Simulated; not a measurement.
# Hg4Lu, r2SCAN: a self-consistent calculation at fixed positions

Program: an electronic-structure code (development build), plane waves with its own PAW datasets. The cell is a known structure type with other elements put in, at an estimated volume. It was generated, and needn't be a real material.

## Input

Lengths are in Å, energies in eV and positions fractional. Keys for the starting density, mixing and convergence are left out.

```yaml
crystal:
  lattice:
    - [0.0, 0.0, 4.492244]
    - [3.602784, -3.602784, 2.246122]
    - [3.602784, 3.602784, -2.246122]
  atoms:
    - { symbol: Hg, position: [0.4, 0.8, 0.6] }
    - { symbol: Hg, position: [0.2, 0.4, 0.8] }
    - { symbol: Hg, position: [0.6, 0.2, 0.4] }
    - { symbol: Hg, position: [0.8, 0.6, 0.2] }
    - { symbol: Lu, position: [0.0, 0.0, 0.0] }
kpoints:
  mp_grid: { grid: [5, 4, 4], shift: [0.5, 0.5, 0.5] }
magnetization:
  spin_polarized: false
scf:
  occupations: { method: gaussian, width: 0.0234 }
  lower_state_search: "off"
hamiltonian:
  pseudopotentials: { kind: paw }
  xc: r2scan
basis:
  ecutwfc: 500
```

## Result

- Free energy: -70055.9422 eV per cell, -14011.1884 eV per atom (its zero depends on the PAW datasets)
- Energy extrapolated to zero smearing: -70055.9416 eV per cell
- Valence electrons: 105
- k-points at the start of the run: 40
- Spin: not polarised

Electrons near each atom are the smooth valence density's integral over a sphere (radii in Å: Hg 1.40, Lu 1.40). The spheres may overlap, only waves up to 11 Å⁻¹ are summed, and the values aren't ionic charges.

| Atom | Electrons |
|---|---|
| Hg 1 | 18.63 |
| Hg 2 | 18.63 |
| Hg 3 | 18.63 |
| Hg 4 | 18.63 |
| Lu 5 | 22.71 |

Long-wave Fourier components of the smooth valence density, as its integral over the cell times exp(-iG·r), in electrons:

| h k l | d, Å | Re | Im |
|---|---|---|---|
| 0 0 1 | 5.095 | 4.54 | 0.00 |
| 0 1 0 | 5.095 | 4.54 | 0.00 |
| 1 0 0 | 3.812 | 4.44 | 0.00 |
| 1 0 -1 | 3.812 | 4.43 | 0.00 |
| 1 1 0 | 3.812 | 4.44 | 0.00 |
| 1 1 -1 | 3.812 | 4.44 | 0.00 |
| 0 1 -1 | 3.603 | 4.46 | 0.00 |
| 0 1 1 | 3.603 | 4.46 | 0.00 |
| 1 0 1 | 2.618 | 59.7 | 0.00 |
| 1 1 1 | 2.618 | 4.66 | 0.00 |
| 1 -1 0 | 2.618 | 4.66 | 0.00 |
| 1 -1 -1 | 2.618 | 59.7 | 0.00 |
| 1 0 -2 | 2.618 | 4.66 | 0.00 |
| 1 1 -2 | 2.618 | 59.7 | 0.00 |

This state isn't known to be the ground state.
